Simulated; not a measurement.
# F6NaRuCs2, PBE: a self-consistent calculation at fixed positions

Program: an electronic-structure code (development build), plane waves with its own PAW datasets. The cell is a known structure type with other elements put in, then strained and with its atoms displaced. It was generated, and needn't be a real material.

## Input

Lengths are in Å, energies in eV and positions fractional. Keys for the starting density, mixing and convergence are left out.

```yaml
crystal:
  lattice:
    - [-0.010678, 4.533715, 4.266854]
    - [4.373559, 0.038277, 4.217898]
    - [4.418318, 4.529519, -0.006482]
  atoms:
    - { symbol: F, position: [0.776141, 0.21389, 0.220794] }
    - { symbol: F, position: [0.190328, 0.801007, 0.214039] }
    - { symbol: F, position: [0.216395, 0.787143, 0.795612] }
    - { symbol: F, position: [0.769016, 0.241113, 0.768003] }
    - { symbol: F, position: [0.202841, 0.22207, 0.795473] }
    - { symbol: F, position: [0.77358, 0.775834, 0.236851] }
    - { symbol: Na, position: [0.50318, 0.501106, 0.490507] }
    - { symbol: Ru, position: [0.012046, 0.010144, 0.976221] }
    - { symbol: Cs, position: [0.253885, 0.267536, 0.244971] }
    - { symbol: Cs, position: [0.744653, 0.750751, 0.745176] }
kpoints:
  mp_grid: { grid: [4, 4, 4], shift: [0.5, 0.0, 0.5] }
magnetization:
  spin_polarized: false
scf:
  occupations: { method: fermi_dirac }
  lower_state_search: "off"
hamiltonian:
  pseudopotentials: { kind: paw }
  xc: pbe
basis:
  ecutwfc: 420
```

## Result

- Free energy: -23561.5131 eV per cell, -2356.1513 eV per atom (its zero depends on the PAW datasets)
- Energy extrapolated to zero smearing: -23561.3890 eV per cell
- Valence electrons: 85
- k-points at the start of the run: 32
- Spin: not polarised

Electrons near each atom are the smooth valence density's integral over a sphere (radii in Å: F 0.96, Na 1.40, Ru 1.40, Cs 1.40). The spheres may overlap, only waves up to 11 Å⁻¹ are summed, and the values aren't ionic charges.

| Atom | Electrons |
|---|---|
| F 1 | 6.73 |
| F 2 | 6.76 |
| F 3 | 6.83 |
| F 4 | 6.71 |
| F 5 | 6.89 |
| F 6 | 6.73 |
| Na 7 | 8.22 |
| Ru 8 | 16.68 |
| Cs 9 | 6.71 |
| Cs 10 | 6.71 |

Long-wave Fourier components of the smooth valence density, as its integral over the cell times exp(-iG·r), in electrons:

| h k l | d, Å | Re | Im |
|---|---|---|---|
| 1 0 0 | 5.086 | 13.3 | 0.04 |
| 0 0 1 | 5.078 | 12.7 | 1.09 |
| 1 1 1 | 5.067 | 15.4 | -0.08 |
| 0 1 0 | 5.009 | 12.1 | -1.06 |
| 1 0 1 | 4.512 | 23.1 | -2.01 |
| 0 1 1 | 4.401 | 23.2 | 0.18 |
| 1 1 0 | 4.245 | 22.9 | -2.08 |
| 1 1 2 | 3.163 | 14.2 | 0.57 |
| 1 -1 0 | 3.138 | 14.2 | -1.96 |
| 2 1 1 | 3.107 | 14.1 | -3.09 |
| 0 1 -1 | 3.077 | 12.9 | -1.69 |
| 1 0 -1 | 3.075 | 13.3 | -4.65 |
| 1 2 1 | 3.036 | 13.4 | -1.24 |
| 2 1 2 | 2.709 | 1.50 | -1.49 |

This state isn't known to be the ground state.
